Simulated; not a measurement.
# NiMn3N, r2SCAN: a self-consistent calculation at fixed positions

Program: an electronic-structure code (development build), plane waves with its own PAW datasets. The cell matches entry 1009044 of the Crystallography Open Database, at 1.039 times its volume per atom.

## Input

Lengths are in Å, energies in eV and positions fractional. Keys for the starting density, mixing and convergence are left out.

```yaml
crystal:
  lattice:
    - [3.935779, 0.0, 0.0]
    - [0.0, 3.935779, 0.0]
    - [0.0, 0.0, 3.935779]
  atoms:
    - { symbol: Ni, position: [0.0, 0.0, 0.0] }
    - { symbol: Mn, position: [0.0, 0.5, 0.5] }
    - { symbol: Mn, position: [0.5, 0.0, 0.5] }
    - { symbol: Mn, position: [0.5, 0.5, 0.0] }
    - { symbol: "N", position: [0.5, 0.5, 0.5] }
kpoints:
  mp_grid: { grid: [5, 5, 5], shift: [0.5, 0.5, 0.5] }
magnetization:
  spin_polarized: false
scf:
  occupations: { method: fermi_dirac }
  lower_state_search: "off"
hamiltonian:
  pseudopotentials: { kind: paw }
  xc: r2scan
basis:
  ecutwfc: 500
```

## Result

- Free energy: -17939.5319 eV per cell, -3587.9064 eV per atom (its zero depends on the PAW datasets)
- Energy extrapolated to zero smearing: -17939.3829 eV per cell
- Valence electrons: 68
- k-points at the start of the run: 10
- Spin: not polarised

Electrons near each atom are the smooth valence density's integral over a sphere (radii in Å: Ni 1.38, Mn 1.40, N 1.02). The spheres may overlap, only waves up to 11 Å⁻¹ are summed, and the values aren't ionic charges.

| Atom | Electrons |
|---|---|
| Ni 1 | 17.40 |
| Mn 2 | 14.76 |
| Mn 3 | 14.76 |
| Mn 4 | 14.76 |
| N 5 | 5.14 |

Long-wave Fourier components of the smooth valence density, as its integral over the cell times exp(-iG·r), in electrons:

| h k l | d, Å | Re | Im |
|---|---|---|---|
| 0 0 1 | 3.936 | -0.63 | 0.00 |
| 0 1 0 | 3.936 | -0.63 | 0.00 |
| 1 0 0 | 3.936 | -0.63 | 0.00 |
| 0 1 1 | 2.783 | 6.30 | 0.00 |
| 0 1 -1 | 2.783 | 6.30 | 0.00 |
| 1 0 1 | 2.783 | 6.30 | 0.00 |
| 1 0 -1 | 2.783 | 6.30 | 0.00 |
| 1 1 0 | 2.783 | 6.30 | 0.00 |
| 1 -1 0 | 2.783 | 6.30 | 0.00 |
| 1 1 1 | 2.272 | 34.2 | 0.00 |
| 1 1 -1 | 2.272 | 34.2 | 0.00 |
| 1 -1 1 | 2.272 | 34.2 | 0.00 |
| 1 -1 -1 | 2.272 | 34.2 | 0.00 |
| 0 0 2 | 1.968 | 34.4 | 0.00 |

This state isn't known to be the ground state.
